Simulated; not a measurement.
# AsLuOs, PBE: a self-consistent calculation at fixed positions

Program: an electronic-structure code (development build), plane waves with its own PAW datasets. The cell is a known structure type with other elements put in, then strained and with its atoms displaced. It was generated, and needn't be a real material.

## Input

Lengths are in Å, energies in eV and positions fractional. Keys for the starting density, mixing and convergence are left out.

```yaml
crystal:
  lattice:
    - [-0.027462, 3.075775, 3.107824]
    - [3.116263, -0.01422, 3.094582]
    - [3.100983, 3.047254, 0.001059]
  atoms:
    - { symbol: As, position: [0.949353, 0.050018, 0.046588] }
    - { symbol: Lu, position: [0.478155, 0.590583, 0.408212] }
    - { symbol: Os, position: [0.274516, 0.290933, 0.150683] }
kpoints:
  mp_grid: { grid: [5, 5, 5], shift: [0.0, 0.0, 0.5] }
magnetization:
  spin_polarized: false
scf:
  occupations: { method: fermi_dirac }
  lower_state_search: "off"
hamiltonian:
  pseudopotentials: { kind: paw }
  xc: pbe
basis:
  ecutwfc: 420
```

## Result

- Free energy: -30972.8281 eV per cell, -10324.2760 eV per atom (its zero depends on the PAW datasets)
- Energy extrapolated to zero smearing: -30972.7896 eV per cell
- Valence electrons: 56
- k-points at the start of the run: 63
- Spin: not polarised

Electrons near each atom are the smooth valence density's integral over a sphere (radii in Å: As 1.40, Lu 1.40, Os 1.40). The spheres may overlap, only waves up to 11 Å⁻¹ are summed, and the values aren't ionic charges.

| Atom | Electrons |
|---|---|
| As 1 | 14.33 |
| Lu 2 | 23.34 |
| Os 3 | 15.20 |

Long-wave Fourier components of the smooth valence density, as its integral over the cell times exp(-iG·r), in electrons:

| h k l | d, Å | Re | Im |
|---|---|---|---|
| 1 0 0 | 3.603 | -9.89 | -9.78 |
| 0 1 0 | 3.582 | -8.04 | -3.65 |
| 1 1 1 | 3.561 | -10.3 | 4.57 |
| 0 0 1 | 3.559 | 1.07 | -22.2 |
| 0 1 1 | 3.122 | 17.2 | -9.19 |
| 1 1 0 | 3.101 | 17.5 | -3.53 |
| 1 0 1 | 3.068 | 15.0 | 7.45 |
| 1 0 -1 | 2.204 | 23.2 | -5.61 |
| 1 -1 0 | 2.204 | 22.8 | 14.1 |
| 1 2 1 | 2.196 | 24.9 | -10.3 |
| 2 1 1 | 2.186 | 26.9 | 4.39 |
| 0 1 -1 | 2.176 | 17.1 | -17.1 |
| 1 1 2 | 2.174 | 20.6 | 9.11 |
| 1 -1 -1 | 1.889 | -5.35 | 7.73 |

This state isn't known to be the ground state.
